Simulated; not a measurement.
# C6N2Br2, r2SCAN: a self-consistent calculation at fixed positions

Program: an electronic-structure code (development build), plane waves with its own PAW datasets. The cell is strained, with displaced atoms. It was generated, and needn't be a real material.

## Input

Lengths are in Å, energies in eV and positions fractional. Keys for the starting density, mixing and convergence are left out.

```yaml
crystal:
  lattice:
    - [5.165357, 0.081008, -0.037798]
    - [0.098154, 6.043406, 0.095727]
    - [-0.674252, 0.085856, 6.220591]
  atoms:
    - { symbol: C, position: [0.039833, 0.251605, 0.740812] }
    - { symbol: C, position: [0.972006, 0.767523, 0.273243] }
    - { symbol: C, position: [0.889214, 0.252146, 0.882276] }
    - { symbol: C, position: [0.110056, 0.752913, 0.121896] }
    - { symbol: C, position: [0.716167, 0.241598, 0.041383] }
    - { symbol: C, position: [0.280613, 0.750217, 0.963727] }
    - { symbol: "N", position: [0.569427, 0.250708, 0.173228] }
    - { symbol: "N", position: [0.418444, 0.753818, 0.823942] }
    - { symbol: Br, position: [0.260721, 0.250177, 0.526194] }
    - { symbol: Br, position: [0.755935, 0.758096, 0.47162] }
kpoints:
  mp_grid: { grid: [4, 3, 3], shift: [0.0, 0.0, 0.5] }
magnetization:
  spin_polarized: false
scf:
  occupations: { method: fermi_dirac, width: 0.0559 }
  lower_state_search: "off"
hamiltonian:
  pseudopotentials: { kind: paw }
  xc: r2scan
basis:
  ecutwfc: 500
```

## Result

- Free energy: -7856.9557 eV per cell, -785.6956 eV per atom (its zero depends on the PAW datasets)
- Energy extrapolated to zero smearing: -7856.9557 eV per cell
- Valence electrons: 48
- k-points at the start of the run: 19
- Spin: not polarised

Electrons near each atom are the smooth valence density's integral over a sphere (radii in Å: C 1.06, N 1.02, Br 1.40). The spheres may overlap, only waves up to 11 Å⁻¹ are summed, and the values aren't ionic charges.

| Atom | Electrons |
|---|---|
| C 1 | 4.24 |
| C 2 | 4.34 |
| C 3 | 4.55 |
| C 4 | 4.56 |
| C 5 | 4.82 |
| C 6 | 4.82 |
| N 7 | 5.19 |
| N 8 | 5.18 |
| Br 9 | 6.14 |
| Br 10 | 6.29 |

Long-wave Fourier components of the smooth valence density, as the integral over the cell of the density times exp(-iG·r), in electrons:

| h k l | d, Å | Re | Im |
|---|---|---|---|
| 0 0 1 | 6.213 | 4.18 | -0.17 |
| 0 1 0 | 6.039 | 0.90 | -0.01 |
| 1 0 0 | 5.129 | 2.13 | -0.55 |
| 0 1 1 | 4.401 | 2.77 | -0.72 |
| 0 1 -1 | 4.264 | -2.79 | 0.06 |
| 1 0 -1 | 4.201 | -6.29 | -0.08 |
| 1 1 0 | 3.979 | 3.61 | 0.94 |
| 1 -1 0 | 3.843 | -3.29 | -0.36 |
| 1 0 1 | 3.748 | 2.89 | -0.15 |
| 1 1 -1 | 3.461 | 1.46 | -0.18 |
| 1 -1 -1 | 3.437 | -1.84 | 0.73 |
| 1 1 1 | 3.250 | 27.7 | -0.92 |
| 1 -1 1 | 3.123 | -26.4 | -0.11 |
| 0 0 2 | 3.107 | 1.12 | 0.27 |

This state isn't known to be the ground state.
